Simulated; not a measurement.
# NaBr6LaCs2, r2SCAN: a self-consistent calculation at fixed positions

Program: an electronic-structure code (development build), plane waves with its own PAW datasets. The cell is a known structure type with other elements put in, then strained and with its atoms displaced. It was generated, and needn't be a real material.

## Input

Lengths are in Å, energies in eV and positions fractional. Keys for the starting density, mixing and convergence are left out.

```yaml
crystal:
  lattice:
    - [-0.110342, 5.494679, 5.602909]
    - [5.519015, 0.029095, 5.463472]
    - [5.60261, 5.438836, -0.054499]
  atoms:
    - { symbol: Na, position: [0.497466, 0.505939, 0.509377] }
    - { symbol: Br, position: [0.732997, 0.23513, 0.244572] }
    - { symbol: Br, position: [0.219117, 0.746913, 0.27508] }
    - { symbol: Br, position: [0.276227, 0.767514, 0.764506] }
    - { symbol: Br, position: [0.747535, 0.261592, 0.740402] }
    - { symbol: Br, position: [0.261362, 0.270786, 0.720293] }
    - { symbol: Br, position: [0.749653, 0.751013, 0.236058] }
    - { symbol: La, position: [0.987473, 0.002354, 0.980465] }
    - { symbol: Cs, position: [0.20055, 0.248934, 0.310721] }
    - { symbol: Cs, position: [0.739034, 0.752061, 0.72356] }
kpoints:
  mp_grid: { grid: [3, 3, 3], shift: [0.0, 0.5, 0.0] }
magnetization:
  spin_polarized: false
scf:
  occupations: { method: fermi_dirac }
  lower_state_search: "off"
hamiltonian:
  pseudopotentials: { kind: paw }
  xc: r2scan
basis:
  ecutwfc: 500
```

## Result

- Free energy: -35902.0136 eV per cell, -3590.2014 eV per atom (its zero depends on the PAW datasets)
- Energy extrapolated to zero smearing: -35902.0136 eV per cell
- Valence electrons: 80
- k-points at the start of the run: 14
- Spin: not polarised

Electrons near each atom are the smooth valence density's integral over a sphere (radii in Å: Na 1.40, Br 1.40, La 1.40, Cs 1.40). The spheres may overlap, only waves up to 11 Å⁻¹ are summed, and the values aren't ionic charges.

| Atom | Electrons |
|---|---|
| Na 1 | 8.39 |
| Br 2 | 6.17 |
| Br 3 | 6.17 |
| Br 4 | 6.25 |
| Br 5 | 6.25 |
| Br 6 | 6.16 |
| Br 7 | 6.20 |
| La 8 | 8.37 |
| Cs 9 | 6.68 |
| Cs 10 | 6.68 |

Long-wave Fourier components of the smooth valence density, as its integral over the cell times exp(-iG·r), in electrons:

| h k l | d, Å | Re | Im |
|---|---|---|---|
| 1 0 0 | 6.515 | 0.88 | 0.95 |
| 0 0 1 | 6.427 | -4.58 | 1.77 |
| 1 1 1 | 6.348 | 5.20 | 1.93 |
| 0 1 0 | 6.303 | 0.24 | 0.20 |
| 0 1 1 | 5.613 | 14.9 | 1.74 |
| 1 1 0 | 5.557 | 14.2 | -0.35 |
| 1 0 1 | 5.452 | 13.9 | 0.09 |
| 1 0 -1 | 4.020 | 12.6 | 5.65 |
| 2 1 1 | 3.922 | 12.4 | 1.66 |
| 1 -1 0 | 3.920 | 13.4 | 2.00 |
| 1 1 2 | 3.902 | 12.9 | 2.87 |
| 1 2 1 | 3.883 | 14.0 | 1.71 |
| 0 1 -1 | 3.862 | 13.3 | 1.98 |
| 1 -1 -1 | 3.414 | -4.11 | -1.54 |

This state isn't known to be the ground state.
